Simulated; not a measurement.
# AuY2Si4Al6, r2SCAN: a self-consistent calculation at fixed positions

Program: an electronic-structure code (development build), plane waves with its own PAW datasets. The cell is a known structure type with other elements put in, at an estimated volume. It was generated, and needn't be a real material.

## Input

Lengths are in Å, energies in eV and positions fractional. Keys for the starting density, mixing and convergence are left out.

```yaml
crystal:
  lattice:
    - [4.156727, 0.0, 0.0]
    - [-2.078364, 3.599838, 0.0]
    - [-2.078364, 1.199946, 16.629161]
  atoms:
    - { symbol: Au, position: [0.0, 0.0, 0.0] }
    - { symbol: "Y", position: [0.43427, 0.56573, 0.30291] }
    - { symbol: "Y", position: [0.56573, 0.43427, 0.69709] }
    - { symbol: Si, position: [0.135, 0.865, 0.405] }
    - { symbol: Si, position: [0.865, 0.135, 0.595] }
    - { symbol: Si, position: [0.73423, 0.26577, 0.20259] }
    - { symbol: Si, position: [0.26577, 0.73423, 0.79741] }
    - { symbol: Al, position: [0.68283, 0.31717, 0.04839] }
    - { symbol: Al, position: [0.31717, 0.68283, 0.95161] }
    - { symbol: Al, position: [0.0517, 0.9483, 0.1551] }
    - { symbol: Al, position: [0.9483, 0.0517, 0.8449] }
    - { symbol: Al, position: [0.81459, 0.18541, 0.44367] }
    - { symbol: Al, position: [0.18541, 0.81459, 0.55633] }
kpoints:
  mp_grid: { grid: [5, 5, 1], shift: [0.0, 0.0, 0.5] }
magnetization:
  spin_polarized: false
scf:
  occupations: { method: fermi_dirac }
  lower_state_search: "off"
hamiltonian:
  pseudopotentials: { kind: paw }
  xc: r2scan
basis:
  ecutwfc: 500
```

## Result

- Free energy: -26687.4884 eV per cell, -2052.8837 eV per atom (its zero depends on the PAW datasets)
- Energy extrapolated to zero smearing: -26687.4385 eV per cell
- Valence electrons: 75
- k-points at the start of the run: 9
- Spin: not polarised

Electrons near each atom are the smooth valence density's integral over a sphere (radii in Å: Au 1.40, Y 1.40, Si 1.40, Al 1.40). The spheres may overlap, only waves up to 11 Å⁻¹ are summed, and the values aren't ionic charges.

| Atom | Electrons |
|---|---|
| Au 1 | 18.38 |
| Y 2 | 8.89 |
| Y 3 | 8.89 |
| Si 4 | 3.60 |
| Si 5 | 3.60 |
| Si 6 | 3.56 |
| Si 7 | 3.56 |
| Al 8 | 2.33 |
| Al 9 | 2.33 |
| Al 10 | 2.17 |
| Al 11 | 2.17 |
| Al 12 | 2.22 |
| Al 13 | 2.22 |

Long-wave Fourier components of the smooth valence density, as its integral over the cell times exp(-iG·r), in electrons:

| h k l | d, Å | Re | Im |
|---|---|---|---|
| 0 0 1 | 16.629 | 10.9 | 0.00 |
| 0 0 2 | 8.315 | 5.17 | 0.00 |
| 0 0 3 | 5.543 | 24.3 | 0.00 |
| 0 0 4 | 4.157 | 16.0 | 0.00 |
| 1 0 0 | 3.591 | 5.54 | 0.00 |
| 0 1 0 | 3.591 | 5.54 | 0.00 |
| 1 -1 -1 | 3.591 | 5.53 | 0.00 |
| 1 0 -1 | 3.563 | 17.1 | 0.00 |
| 0 1 1 | 3.563 | 17.1 | 0.00 |
| 1 -1 0 | 3.563 | 17.1 | 0.00 |
| 0 1 -1 | 3.459 | 12.1 | 0.00 |
| 1 0 1 | 3.459 | 12.1 | 0.00 |
| 1 -1 -2 | 3.459 | 12.2 | 0.00 |
| 1 0 -2 | 3.386 | 15.6 | 0.00 |

This state isn't known to be the ground state.
